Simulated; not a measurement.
# Cs2Ga14, PBEsol: a self-consistent calculation at fixed positions

Program: an electronic-structure code (development build), plane waves with its own PAW datasets. The cell is a known structure type with other elements put in, at an estimated volume. It was generated, and needn't be a real material.

## Input

Lengths are in Å, energies in eV and positions fractional. Keys for the starting density, mixing and convergence are left out.

```yaml
crystal:
  lattice:
    - [6.734549, 0.0, 0.0]
    - [-3.367274, 5.832291, 0.0]
    - [-3.367274, 1.944093, 9.713174]
  atoms:
    - { symbol: Cs, position: [0.1947, 0.8053, 0.5841] }
    - { symbol: Cs, position: [0.8053, 0.1947, 0.4159] }
    - { symbol: Ga, position: [0.1826, 0.8174, 0.9441] }
    - { symbol: Ga, position: [0.1826, 0.4211, 0.9441] }
    - { symbol: Ga, position: [0.5789, 0.8174, 0.9441] }
    - { symbol: Ga, position: [0.8174, 0.1826, 0.0559] }
    - { symbol: Ga, position: [0.4211, 0.1826, 0.0559] }
    - { symbol: Ga, position: [0.8174, 0.5789, 0.0559] }
    - { symbol: Ga, position: [0.456, 0.544, 0.368] }
    - { symbol: Ga, position: [0.544, 0.456, 0.632] }
    - { symbol: Ga, position: [0.2169, 0.7831, 0.2318] }
    - { symbol: Ga, position: [0.2169, 0.202, 0.2318] }
    - { symbol: Ga, position: [0.798, 0.7831, 0.2318] }
    - { symbol: Ga, position: [0.7831, 0.2169, 0.7682] }
    - { symbol: Ga, position: [0.202, 0.2169, 0.7682] }
    - { symbol: Ga, position: [0.7831, 0.798, 0.7682] }
kpoints:
  mp_grid: { grid: [3, 3, 2], shift: [0.5, 0.5, 0.5] }
magnetization:
  spin_polarized: false
scf:
  occupations: { method: fermi_dirac }
  lower_state_search: "off"
hamiltonian:
  pseudopotentials: { kind: paw }
  xc: pbesol
basis:
  ecutwfc: 420
```

## Result

- Free energy: -63578.2831 eV per cell, -3973.6427 eV per atom (its zero depends on the PAW datasets)
- Energy extrapolated to zero smearing: -63578.2264 eV per cell
- Valence electrons: 200
- k-points at the start of the run: 6
- Spin: not polarised

Electrons near each atom are the smooth valence density's integral over a sphere (radii in Å: Cs 1.40, Ga 1.40). The spheres may overlap, only waves up to 11 Å⁻¹ are summed, and the values aren't ionic charges.

| Atom | Electrons |
|---|---|
| Cs 1 | 6.70 |
| Cs 2 | 6.70 |
| Ga 3 | 12.13 |
| Ga 4 | 12.12 |
| Ga 5 | 12.12 |
| Ga 6 | 12.13 |
| Ga 7 | 12.12 |
| Ga 8 | 12.12 |
| Ga 9 | 11.95 |
| Ga 10 | 11.95 |
| Ga 11 | 11.95 |
| Ga 12 | 11.95 |
| Ga 13 | 11.95 |
| Ga 14 | 11.95 |
| Ga 15 | 11.95 |
| Ga 16 | 11.95 |

Long-wave Fourier components of the smooth valence density, as its integral over the cell times exp(-iG·r), in electrons:

| h k l | d, Å | Re | Im |
|---|---|---|---|
| 0 0 1 | 9.713 | 48.2 | 0.00 |
| 1 0 0 | 5.719 | -2.89 | 0.00 |
| 1 -1 -1 | 5.719 | -2.89 | 0.00 |
| 0 1 0 | 5.719 | -2.89 | 0.00 |
| 1 0 -1 | 5.415 | 22.8 | 0.00 |
| 1 -1 0 | 5.415 | 22.8 | 0.00 |
| 0 1 1 | 5.415 | 22.8 | 0.00 |
| 0 0 2 | 4.857 | -10.6 | 0.00 |
| 1 0 1 | 4.553 | 0.70 | 0.00 |
| 1 -1 -2 | 4.553 | 0.70 | 0.00 |
| 0 1 -1 | 4.553 | 0.70 | 0.00 |
| 1 0 -2 | 4.122 | -23.4 | 0.00 |
| 1 -1 1 | 4.122 | -23.4 | 0.00 |
| 0 1 2 | 4.122 | -23.4 | 0.00 |

This state isn't known to be the ground state.
